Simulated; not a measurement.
# SeCH, B3LYP5: a self-consistent calculation at fixed positions

Program: an electronic-structure code (development build), plane waves with its own PAW datasets. The system is an isolated atom, molecule or cluster in a periodic box.

## Input

Lengths are in Å, energies in eV and positions fractional. Keys for the starting density, mixing and convergence are left out.

```yaml
crystal:
  lattice:
    - [9.062504, 0.0, 0.0]
    - [0.0, 10.698188, 0.0]
    - [0.0, 0.0, 10.440948]
  atoms:
    - { symbol: Se, position: [0.504905664, 0.588542378, 0.571924727] }
    - { symbol: C, position: [0.493193494, 0.506260921, 0.432392341], spin: 1.0 }
    - { symbol: H, position: [0.506806506, 0.411457622, 0.428075273] }
kpoints:
  mp_grid: { grid: [1, 1, 1], shift: [0, 0, 0] }
magnetization:
  spin_polarized: true
scf:
  occupations: { method: gaussian, width: 0.0108 }
hamiltonian:
  pseudopotentials: { kind: paw }
  xc: b3lyp5
basis:
  ecutwfc: 420
```

## Result

- Free energy: -5739.8094 eV per cell, -1913.2698 eV per atom (its zero depends on the PAW datasets)
- Valence electrons: 21
- k-points at the start of the run: 1
- Spin: collinear
- Total spin moment of the cell: about 1.0 μB

Electrons near each atom are the smooth valence density's integral over a sphere (radii in Å: Se 1.40, C 1.06, H 0.66). The spheres may overlap, only waves up to 11 Å⁻¹ are summed, and the values aren't ionic charges. The spin moments are the program's own, from other spheres that don't overlap.

| Atom | Electrons | Spin moment, μB |
|---|---|---|
| Se 1 | 15.26 | 0.07 |
| C 2 | 3.98 | 0.11 |
| H 3 | 0.95 | 0.02 |

Long-wave Fourier components of the smooth valence density, as its integral over the cell times exp(-iG·r), in electrons:

| h k l | d, Å | Re | Im |
|---|---|---|---|
| 0 1 0 | 10.698 | -17.7 | 7.85 |
| 0 0 1 | 10.441 | -18.2 | 4.68 |
| 1 0 0 | 9.062 | -19.9 | 0.33 |
| 0 1 1 | 7.472 | 11.9 | -10.4 |
| 0 1 -1 | 7.472 | 18.8 | -3.19 |
| 1 1 0 | 6.915 | 16.6 | -7.72 |
| 1 -1 0 | 6.915 | 17.0 | 7.21 |
| 1 0 1 | 6.844 | 17.0 | -4.77 |
| 1 0 -1 | 6.844 | 17.5 | 4.20 |
| 1 1 1 | 5.765 | -10.8 | 10.1 |
| 1 1 -1 | 5.765 | -17.9 | 3.33 |
| 1 -1 1 | 5.765 | -17.8 | -2.68 |
| 1 -1 -1 | 5.765 | -11.6 | -9.86 |
| 0 2 0 | 5.349 | 9.90 | -12.0 |

This state isn't known to be the ground state.
